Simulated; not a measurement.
# CH2, HSE06: a self-consistent calculation at fixed positions

Program: an electronic-structure code (development build), plane waves with its own PAW datasets. The system is an isolated atom, molecule or cluster in a periodic box.

## Input

Lengths are in Å, energies in eV and positions fractional. Keys for the starting density, mixing and convergence are left out.

```yaml
crystal:
  lattice:
    - [9.689816, 0.0, 0.0]
    - [0.0, 9.72347, 0.0]
    - [0.0, 0.0, 10.340606]
  atoms:
    - { symbol: C, position: [0.547789043, 0.491072549, 0.464644692], spin: 2.0 }
    - { symbol: H, position: [0.547762334, 0.483036678, 0.563107537] }
    - { symbol: H, position: [0.452210957, 0.516963322, 0.436892463] }
kpoints:
  mp_grid: { grid: [1, 1, 1], shift: [0, 0, 0] }
magnetization:
  spin_polarized: true
scf:
  occupations: { method: cold, width: 0.0881 }
hamiltonian:
  pseudopotentials: { kind: paw }
  xc: hse06
basis:
  ecutwfc: 420
```

## Result

- Free energy: -278.3640 eV per cell, -92.7880 eV per atom (its zero depends on the PAW datasets)
- Valence electrons: 6
- k-points at the start of the run: 1
- Spin: collinear
- Total spin moment of the cell: about 2.0 μB

Electrons near each atom are the smooth valence density's integral over a sphere (radii in Å: C 1.06, H 0.66). The spheres may overlap, only waves up to 11 Å⁻¹ are summed, and the values aren't ionic charges. The spin moments are the program's own, from other spheres that don't overlap.

| Atom | Electrons | Spin moment, μB |
|---|---|---|
| C 1 | 3.94 | 0.29 |
| H 2 | 0.96 | 0.01 |
| H 3 | 0.98 | 0.01 |

Long-wave Fourier components of the smooth valence density, as its integral over the cell times exp(-iG·r), in electrons:

| h k l | d, Å | Re | Im |
|---|---|---|---|
| 0 0 1 | 10.341 | -5.50 | -0.88 |
| 0 1 0 | 9.723 | -5.65 | -0.22 |
| 1 0 0 | 9.690 | -5.44 | 1.18 |
| 0 1 1 | 7.084 | 5.21 | 1.03 |
| 0 1 -1 | 7.084 | 5.17 | -0.62 |
| 1 0 1 | 7.071 | 5.03 | -0.29 |
| 1 0 -1 | 7.071 | 4.94 | -1.89 |
| 1 1 0 | 6.864 | 5.24 | -0.90 |
| 1 -1 0 | 6.864 | 5.03 | -1.30 |
| 1 1 1 | 5.718 | -4.87 | 0.08 |
| 1 1 -1 | 5.718 | -4.75 | 1.59 |
| 1 -1 1 | 5.718 | -4.64 | 0.47 |
| 1 -1 -1 | 5.718 | -4.60 | 1.94 |
| 0 0 2 | 5.170 | 4.22 | 1.45 |

This state isn't known to be the ground state.
